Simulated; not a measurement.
# K2Sb2Al2O7As, r2SCAN: a self-consistent calculation at fixed positions

Program: an electronic-structure code (development build), plane waves with its own PAW datasets. The cell is a crystal's, with a point defect. It was generated, and needn't be a real material.

## Input

Lengths are in Å, energies in eV and positions fractional. Keys for the starting density, mixing and convergence are left out.

```yaml
crystal:
  lattice:
    - [5.862009, -0.005434, -0.029532]
    - [-2.935711, 5.038812, 0.058258]
    - [-0.042181, 0.07173, 8.395895]
  atoms:
    - { symbol: K, position: [0.327619, 0.677936, 0.591683] }
    - { symbol: K, position: [0.653209, 0.322274, 0.417143] }
    - { symbol: Sb, position: [0.356074, 0.661399, 0.162756] }
    - { symbol: Sb, position: [0.655138, 0.337002, 0.839615] }
    - { symbol: Al, position: [0.994905, 0.998226, 0.195905] }
    - { symbol: Al, position: [0.010804, 0.99469, 0.795184] }
    - { symbol: O, position: [0.156489, 0.846556, 0.28676] }
    - { symbol: O, position: [0.183375, 0.353372, 0.283097] }
    - { symbol: O, position: [0.659223, 0.829846, 0.294615] }
    - { symbol: O, position: [0.828545, 0.163417, 0.711706] }
    - { symbol: O, position: [0.336449, 0.157439, 0.712653] }
    - { symbol: O, position: [0.832735, 0.660533, 0.722292] }
    - { symbol: O, position: [0.000597, 0.994879, 0.994829] }
    - { symbol: As, position: [0.048806, 0.966759, 0.526143] }
kpoints:
  mp_grid: { grid: [4, 4, 2], shift: [0.0, 0.5, 0.5] }
magnetization:
  spin_polarized: false
scf:
  occupations: { method: fermi_dirac }
  lower_state_search: "off"
hamiltonian:
  pseudopotentials: { kind: paw }
  xc: r2scan
total_charge: -2
basis:
  ecutwfc: 500
```

## Result

- Free energy: -25996.6987 eV per cell, -1856.9071 eV per atom (its zero depends on the PAW datasets)
- Energy extrapolated to zero smearing: -25996.6125 eV per cell
- Valence electrons: 113
- k-points at the start of the run: 16
- Spin: not polarised

Electrons near each atom are the smooth valence density's integral over a sphere (radii in Å: K 1.40, Sb 1.40, Al 1.40, O 0.95, As 1.40). The spheres may overlap, only waves up to 11 Å⁻¹ are summed, and the values aren't ionic charges.

| Atom | Electrons |
|---|---|
| K 1 | 7.90 |
| K 2 | 7.87 |
| Sb 3 | 13.75 |
| Sb 4 | 13.67 |
| Al 5 | 3.99 |
| Al 6 | 4.43 |
| O 7 | 5.74 |
| O 8 | 5.84 |
| O 9 | 5.82 |
| O 10 | 5.72 |
| O 11 | 5.86 |
| O 12 | 5.87 |
| O 13 | 5.92 |
| As 14 | 14.38 |

Long-wave Fourier components of the smooth valence density, as its integral over the cell times exp(-iG·r), in electrons:

| h k l | d, Å | Re | Im |
|---|---|---|---|
| 0 0 1 | 8.395 | -13.9 | 2.91 |
| 1 -1 0 | 5.070 | 8.74 | -7.31 |
| 1 0 0 | 5.062 | 4.52 | -3.98 |
| 0 1 0 | 5.035 | 8.12 | 3.17 |
| 1 -1 -1 | 4.373 | -26.1 | 6.23 |
| 0 1 1 | 4.351 | 9.79 | 0.23 |
| 1 0 -1 | 4.335 | 10.8 | 1.08 |
| 1 0 1 | 4.335 | -25.9 | 7.19 |
| 1 -1 1 | 4.307 | 17.8 | 5.73 |
| 0 1 -1 | 4.286 | -27.3 | -5.00 |
| 0 0 2 | 4.197 | -16.7 | -3.19 |
| 1 -1 -2 | 3.261 | -9.81 | -3.46 |
| 0 1 2 | 3.252 | 31.1 | -1.86 |
| 1 0 -2 | 3.231 | 31.6 | 0.57 |

This state isn't known to be the ground state.
